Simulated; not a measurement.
# RbHgN3O5, r2SCAN: a self-consistent calculation at fixed positions

Program: an electronic-structure code (development build), plane waves with its own PAW datasets. The cell is a crystal's, with a point defect. It was generated, and needn't be a real material.

## Input

Lengths are in Å, energies in eV and positions fractional. Keys for the starting density, mixing and convergence are left out.

```yaml
crystal:
  lattice:
    - [5.293365, 0.073974, 0.044133]
    - [0.073974, 5.516537, -0.060665]
    - [0.044133, -0.060665, 5.395941]
  atoms:
    - { symbol: Rb, position: [0.008519, 0.008314, 0.002992] }
    - { symbol: Hg, position: [0.481789, 0.502362, 0.499951] }
    - { symbol: "N", position: [0.99562, 0.490851, 0.50043] }
    - { symbol: "N", position: [0.486281, 0.00743, 0.508818] }
    - { symbol: "N", position: [0.503279, 0.492228, 0.014747] }
    - { symbol: O, position: [0.001833, 0.250044, 0.497075] }
    - { symbol: O, position: [0.997128, 0.764064, 0.486633] }
    - { symbol: O, position: [0.482772, 0.989622, 0.245487] }
    - { symbol: O, position: [0.480542, 0.007982, 0.775307] }
    - { symbol: O, position: [0.23458, 0.495838, 0.014541] }
kpoints:
  mp_grid: { grid: [4, 3, 4], shift: [0.5, 0.5, 0.0] }
magnetization:
  spin_polarized: false
scf:
  occupations: { method: gaussian, width: 0.0425 }
  lower_state_search: "off"
hamiltonian:
  pseudopotentials: { kind: paw }
  xc: r2scan
total_charge: 1
basis:
  ecutwfc: 500
```

## Result

- Free energy: -21086.0182 eV per cell, -2108.6018 eV per atom (its zero depends on the PAW datasets)
- Energy extrapolated to zero smearing: -21086.0108 eV per cell
- Valence electrons: 73
- k-points at the start of the run: 24
- Spin: not polarised

Electrons near each atom are the smooth valence density's integral over a sphere (radii in Å: Rb 1.40, Hg 1.40, N 1.02, O 0.95). The spheres may overlap, only waves up to 11 Å⁻¹ are summed, and the values aren't ionic charges.

| Atom | Electrons |
|---|---|
| Rb 1 | 7.44 |
| Hg 2 | 18.34 |
| N 3 | 5.00 |
| N 4 | 4.88 |
| N 5 | 4.53 |
| O 6 | 5.63 |
| O 7 | 5.38 |
| O 8 | 5.48 |
| O 9 | 5.46 |
| O 10 | 5.53 |

Long-wave Fourier components of the smooth valence density, as its integral over the cell times exp(-iG·r), in electrons:

| h k l | d, Å | Re | Im |
|---|---|---|---|
| 0 1 0 | 5.514 | -8.66 | -0.78 |
| 0 0 1 | 5.394 | -18.7 | -1.38 |
| 1 0 0 | 5.291 | -13.7 | -8.96 |
| 0 1 -1 | 3.900 | 11.3 | -1.21 |
| 1 1 0 | 3.872 | 6.64 | 4.25 |
| 0 1 1 | 3.813 | 12.9 | 0.34 |
| 1 0 1 | 3.810 | 5.83 | -3.70 |
| 1 -1 0 | 3.766 | 7.00 | 4.96 |
| 1 0 -1 | 3.746 | 6.44 | -2.87 |
| 1 1 -1 | 3.151 | -0.85 | 3.52 |
| 1 1 1 | 3.140 | -0.36 | 2.36 |
| 1 -1 1 | 3.129 | 0.08 | 2.19 |
| 1 -1 -1 | 3.049 | -1.31 | 3.12 |
| 0 2 0 | 2.757 | 27.6 | 0.59 |

This state isn't known to be the ground state.
